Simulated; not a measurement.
# RhF6O2, PBE with spin-orbit coupling: a self-consistent calculation at fixed positions

Program: an electronic-structure code (development build), plane waves with its own PAW datasets. The cell matches entry 4343836 of the Crystallography Open Database, at 0.995 times its volume per atom.

## Input

Lengths are in Å, energies in eV and positions fractional. Keys for the starting density, mixing and convergence are left out.

```yaml
crystal:
  lattice:
    - [4.903632, 0.0, 0.0]
    - [1.046826, 4.844231, 0.0]
    - [0.02979, 0.989142, 4.86266]
  atoms:
    - { symbol: Rh, position: [0.0, 0.0, 0.0] }
    - { symbol: F, position: [0.08929, 0.23128, 0.68493] }
    - { symbol: F, position: [0.91071, 0.76872, 0.31507] }
    - { symbol: O, position: [0.5379, 0.57518, 0.55197] }
    - { symbol: O, position: [0.4621, 0.42482, 0.44803] }
    - { symbol: F, position: [0.22848, 0.6859, 0.90448] }
    - { symbol: F, position: [0.77152, 0.3141, 0.09552] }
    - { symbol: F, position: [0.29551, 0.05159, 0.19543] }
    - { symbol: F, position: [0.70449, 0.94841, 0.80457] }
kpoints:
  mp_grid: { grid: [4, 4, 4], shift: [0.5, 0.5, 0.0] }
magnetization:
  noncollinear: true
  spin_orbit: true
scf:
  occupations: { method: fermi_dirac }
hamiltonian:
  pseudopotentials: { kind: paw_fr }
  xc: pbe
basis:
  ecutwfc: 420
```

## Result

- Free energy: -12376.7421 eV per cell, -1375.1936 eV per atom (its zero depends on the PAW datasets)
- Energy extrapolated to zero smearing: -12376.5391 eV per cell
- Valence electrons: 71
- k-points at the start of the run: 32
- Spin: spinor wavefunctions, with every site's spin moment under 0.01 μB

Electrons near each atom are the smooth valence density's integral over a sphere (radii in Å: Rh 1.40, F 0.96, O 0.95). The spheres may overlap, only waves up to 11 Å⁻¹ are summed, and the values aren't ionic charges.

| Atom | Electrons |
|---|---|
| Rh 1 | 17.60 |
| F 2 | 6.66 |
| F 3 | 6.66 |
| O 4 | 6.13 |
| O 5 | 6.13 |
| F 6 | 6.66 |
| F 7 | 6.66 |
| F 8 | 6.67 |
| F 9 | 6.67 |

Long-wave Fourier components of the smooth valence density, as its integral over the cell times exp(-iG·r), in electrons:

| h k l | d, Å | Re | Im |
|---|---|---|---|
| 0 0 1 | 4.863 | 13.7 | 0.00 |
| 1 0 0 | 4.790 | 12.6 | 0.00 |
| 0 1 0 | 4.747 | 13.0 | 0.00 |
| 1 1 0 | 3.804 | 17.3 | 0.00 |
| 0 1 1 | 3.796 | 18.9 | 0.00 |
| 1 0 -1 | 3.477 | 14.9 | 0.00 |
| 1 0 1 | 3.351 | 16.5 | 0.00 |
| 1 1 1 | 3.206 | 11.7 | 0.00 |
| 0 1 -1 | 3.102 | 17.3 | 0.00 |
| 1 -1 0 | 3.060 | 15.3 | 0.00 |
| 1 1 -1 | 2.823 | 12.1 | 0.00 |
| 1 -1 -1 | 2.788 | 11.1 | 0.00 |
| 0 0 2 | 2.431 | 3.69 | 0.00 |
| 1 -1 1 | 2.429 | -25.2 | 0.00 |

A later search on this cell and these settings reached a state 60 meV per atom lower, so the state above isn't the ground state.
